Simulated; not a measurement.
# Rh4Si4Dy2, PBE: a self-consistent calculation at fixed positions

Program: an electronic-structure code (development build), plane waves with its own PAW datasets. The cell matches entry 1541023 of the Crystallography Open Database, at 0.977 times its volume per atom.

## Input

Lengths are in Å, energies in eV and positions fractional. Keys for the starting density, mixing and convergence are left out.

```yaml
crystal:
  lattice:
    - [0.0, 3.99030981, 0.0]
    - [1.9951549, -1.9951549, 4.92687183]
    - [-3.99030981, 0.0, 9.85374366]
  atoms:
    - { symbol: Rh, position: [0.125, 0.25, 0.625] }
    - { symbol: Rh, position: [0.625, 0.25, 0.125] }
    - { symbol: Rh, position: [0.375, 0.75, 0.875] }
    - { symbol: Rh, position: [0.875, 0.75, 0.375] }
    - { symbol: Si, position: [0.1875, 0.375, 0.1875] }
    - { symbol: Si, position: [0.6875, 0.375, 0.6875] }
    - { symbol: Si, position: [0.3125, 0.625, 0.3125] }
    - { symbol: Si, position: [0.8125, 0.625, 0.8125] }
    - { symbol: Dy, position: [0.0, 0.0, 0.0] }
    - { symbol: Dy, position: [0.5, 0.0, 0.5] }
kpoints:
  mp_grid: { grid: [5, 5, 3], shift: [0.0, 0.5, 0.5] }
magnetization:
  spin_polarized: true
scf:
  occupations: { method: fermi_dirac, width: 0.0295 }
hamiltonian:
  pseudopotentials: { kind: paw }
  xc: pbe
basis:
  ecutwfc: 420
```

## Result

- Free energy: -49376.0880 eV per cell, -4937.6088 eV per atom (its zero depends on the PAW datasets)
- Energy extrapolated to zero smearing: -49376.0670 eV per cell
- Valence electrons: 124
- k-points at the start of the run: 24
- Spin: collinear
- Total spin moment of the cell: about 9.4 μB

Electrons near each atom are the smooth valence density's integral over a sphere (radii in Å: Rh 1.40, Si 1.40, Dy 1.40). The spheres may overlap, only waves up to 11 Å⁻¹ are summed, and the values aren't ionic charges. The spin moments are the program's own, from other spheres that don't overlap.

| Atom | Electrons | Spin moment, μB |
|---|---|---|
| Rh 1 | 16.72 | 0.01 |
| Rh 2 | 16.72 | 0.01 |
| Rh 3 | 16.72 | 0.01 |
| Rh 4 | 16.72 | 0.01 |
| Si 5 | 4.07 | -0.01 |
| Si 6 | 4.07 | -0.01 |
| Si 7 | 4.07 | -0.01 |
| Si 8 | 4.07 | -0.01 |
| Dy 9 | 17.84 | 4.68 |
| Dy 10 | 17.84 | 4.68 |

Long-wave Fourier components of the smooth valence density, as its integral over the cell times exp(-iG·r), in electrons:

| h k l | d, Å | Re | Im |
|---|---|---|---|
| 0 1 2 | 4.927 | -24.0 | 0.00 |
| 1 -1 -1 | 3.699 | 23.8 | 0.00 |
| 1 0 1 | 3.699 | 23.8 | 0.00 |
| 0 0 2 | 3.699 | 23.8 | 0.00 |
| 0 1 0 | 3.699 | 23.8 | 0.00 |
| 1 0 -1 | 2.822 | -13.1 | 0.00 |
| 1 -1 1 | 2.822 | -13.1 | 0.00 |
| 1 -2 -3 | 2.536 | 23.7 | 0.00 |
| 1 1 3 | 2.536 | 23.7 | 0.00 |
| 0 1 4 | 2.536 | 23.7 | 0.00 |
| 0 2 2 | 2.536 | 23.7 | 0.00 |
| 0 2 4 | 2.463 | 54.3 | 0.00 |
| 1 0 3 | 2.449 | 56.2 | 0.00 |
| 1 -1 -3 | 2.449 | 56.2 | 0.00 |

This state isn't known to be the ground state. An open f shell has many self-consistent states, and a run often ends in a higher one.
